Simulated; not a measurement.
# F6TlCs3, a composed functional: a self-consistent calculation at fixed positions

Program: an electronic-structure code (development build), plane waves with its own PAW datasets. The cell is strained, with displaced atoms. It was generated, and needn't be a real material.

## Input

Lengths are in Å, energies in eV and positions fractional. Keys for the starting density, mixing and convergence are left out.

```yaml
crystal:
  lattice:
    - [0.127779, 6.675182, 0.08213]
    - [6.608447, 0.127779, 0.054055]
    - [3.329741, 3.343179, -4.702225]
  atoms:
    - { symbol: F, position: [0.999468, 0.287133, 0.999747] }
    - { symbol: F, position: [0.285647, 0.993535, 0.007359] }
    - { symbol: F, position: [0.002602, 0.701919, 0.006648] }
    - { symbol: F, position: [0.711625, 0.994809, 0.998623] }
    - { symbol: Tl, position: [0.999563, 0.007118, 0.99735] }
    - { symbol: F, position: [0.210634, 0.214808, 0.583988] }
    - { symbol: F, position: [0.789364, 0.795697, 0.414091] }
    - { symbol: Cs, position: [0.494947, 0.499632, 0.004314] }
    - { symbol: Cs, position: [0.74429, 0.245555, 0.509659] }
    - { symbol: Cs, position: [0.246801, 0.745958, 0.501967] }
kpoints:
  mp_grid: { grid: [2, 2, 2], shift: [0, 0, 0] }
magnetization:
  spin_polarized: false
scf:
  occupations: { method: fermi_dirac }
hamiltonian:
  pseudopotentials: { kind: paw }
  xc:
    exchange: hjs_pbesol
    correlation: pbesol
    exx: { coeff: 0.158, omega: 0.287 }
basis:
  ecutwfc: 420
```

## Result

The hybrid ran on the mesh above. Its free energy and density were then corrected to a 3×4×4 mesh, by adding the change that a PBEsol run showed between the two meshes.

- Free energy: -32946.5404 eV per cell, -3294.6540 eV per atom (its zero depends on the PAW datasets)
- Valence electrons: 82
- k-points at the start of the run: 8
- Spin: not polarised

Electrons near each atom are the smooth valence density's integral over a sphere (radii in Å: F 0.96, Tl 1.40, Cs 1.40). The spheres may overlap, only waves up to 11 Å⁻¹ are summed, and the values aren't ionic charges.

| Atom | Electrons |
|---|---|
| F 1 | 6.84 |
| F 2 | 6.80 |
| F 3 | 6.78 |
| F 4 | 6.81 |
| Tl 5 | 12.54 |
| F 6 | 6.78 |
| F 7 | 6.77 |
| Cs 8 | 6.69 |
| Cs 9 | 6.72 |
| Cs 10 | 6.72 |

Long-wave Fourier components of the smooth valence density, as its integral over the cell times exp(-iG·r), in electrons:

| h k l | d, Å | Re | Im |
|---|---|---|---|
| 1 0 0 | 5.529 | 17.6 | -0.28 |
| 0 1 0 | 5.470 | 17.3 | -0.17 |
| 1 0 1 | 5.405 | 17.6 | -0.14 |
| 0 1 1 | 5.391 | 18.1 | -0.02 |
| 1 1 1 | 4.785 | 10.6 | -0.85 |
| 0 0 1 | 4.769 | 18.8 | -0.17 |
| 1 -1 0 | 4.606 | 10.3 | 1.23 |
| 1 1 0 | 3.427 | 3.05 | 0.37 |
| 2 0 1 | 3.335 | 31.8 | 0.15 |
| 1 1 2 | 3.331 | 2.82 | -0.04 |
| 1 -1 -1 | 3.323 | 2.90 | 0.50 |
| 1 -1 1 | 3.303 | 1.78 | 0.18 |
| 0 2 1 | 3.302 | 31.6 | -1.07 |
| 2 1 1 | 2.907 | -5.92 | -0.66 |

This state isn't known to be the ground state.
